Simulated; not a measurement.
# Pd4P4S4, r2SCAN: a self-consistent calculation at fixed positions

Program: an electronic-structure code (development build), plane waves with its own PAW datasets. The cell is a known structure type with other elements put in, then strained and with its atoms displaced. It was generated, and needn't be a real material.

## Input

Lengths are in Å, energies in eV and positions fractional. Keys for the starting density, mixing and convergence are left out.

```yaml
crystal:
  lattice:
    - [5.93581, -0.046614, 0.06063]
    - [-0.046614, 5.815924, -0.004113]
    - [0.06063, -0.004113, 6.009332]
  atoms:
    - { symbol: Pd, position: [0.993765, 0.989978, 0.999702] }
    - { symbol: Pd, position: [0.516165, 0.995627, 0.504017] }
    - { symbol: Pd, position: [0.495756, 0.510261, 0.974028] }
    - { symbol: Pd, position: [0.000968, 0.506662, 0.510724] }
    - { symbol: P, position: [0.609688, 0.601957, 0.607808] }
    - { symbol: P, position: [0.899407, 0.402652, 0.119913] }
    - { symbol: P, position: [0.112429, 0.881871, 0.388662] }
    - { symbol: P, position: [0.384444, 0.104832, 0.885607] }
    - { symbol: S, position: [0.380758, 0.386685, 0.399522] }
    - { symbol: S, position: [0.101943, 0.599114, 0.886263] }
    - { symbol: S, position: [0.880711, 0.109371, 0.601161] }
    - { symbol: S, position: [0.600891, 0.899453, 0.111461] }
kpoints:
  mp_grid: { grid: [3, 3, 3], shift: [0.0, 0.0, 0.0] }
magnetization:
  spin_polarized: false
scf:
  occupations: { method: tetrahedron }
  lower_state_search: "off"
hamiltonian:
  pseudopotentials: { kind: paw }
  xc: r2scan
basis:
  ecutwfc: 500
```

## Result

- Free energy: -34606.9232 eV per cell, -2883.9103 eV per atom (its zero depends on the PAW datasets)
- Valence electrons: 116
- k-points at the start of the run: 14
- Spin: not polarised

Electrons near each atom are the smooth valence density's integral over a sphere (radii in Å: Pd 1.40, P 1.39, S 1.32). The spheres may overlap, only waves up to 11 Å⁻¹ are summed, and the values aren't ionic charges.

| Atom | Electrons |
|---|---|
| Pd 1 | 17.36 |
| Pd 2 | 17.48 |
| Pd 3 | 17.39 |
| Pd 4 | 17.54 |
| P 5 | 4.60 |
| P 6 | 4.47 |
| P 7 | 4.44 |
| P 8 | 4.46 |
| S 9 | 5.38 |
| S 10 | 5.52 |
| S 11 | 5.42 |
| S 12 | 5.42 |

Long-wave Fourier components of the smooth valence density, as the integral over the cell of the density times exp(-iG·r), in electrons:

| h k l | d, Å | Re | Im |
|---|---|---|---|
| 0 0 1 | 6.008 | -0.81 | 4.01 |
| 1 0 0 | 5.934 | 0.22 | 1.38 |
| 0 1 0 | 5.815 | -0.28 | 2.88 |
| 1 0 1 | 4.266 | 0.22 | -1.49 |
| 1 -1 0 | 4.187 | -0.72 | 4.10 |
| 0 1 -1 | 4.181 | 0.34 | 6.01 |
| 1 0 -1 | 4.180 | 0.28 | -1.21 |
| 0 1 1 | 4.176 | 0.24 | -0.27 |
| 1 1 0 | 4.121 | -0.95 | 4.75 |
| 1 -1 1 | 3.460 | 41.1 | -0.20 |
| 1 1 1 | 3.420 | 40.5 | 0.70 |
| 1 -1 -1 | 3.411 | 40.9 | -0.85 |
| 1 1 -1 | 3.378 | 40.5 | -3.06 |
| 0 0 2 | 3.004 | 49.1 | 1.65 |

This state isn't known to be the ground state.
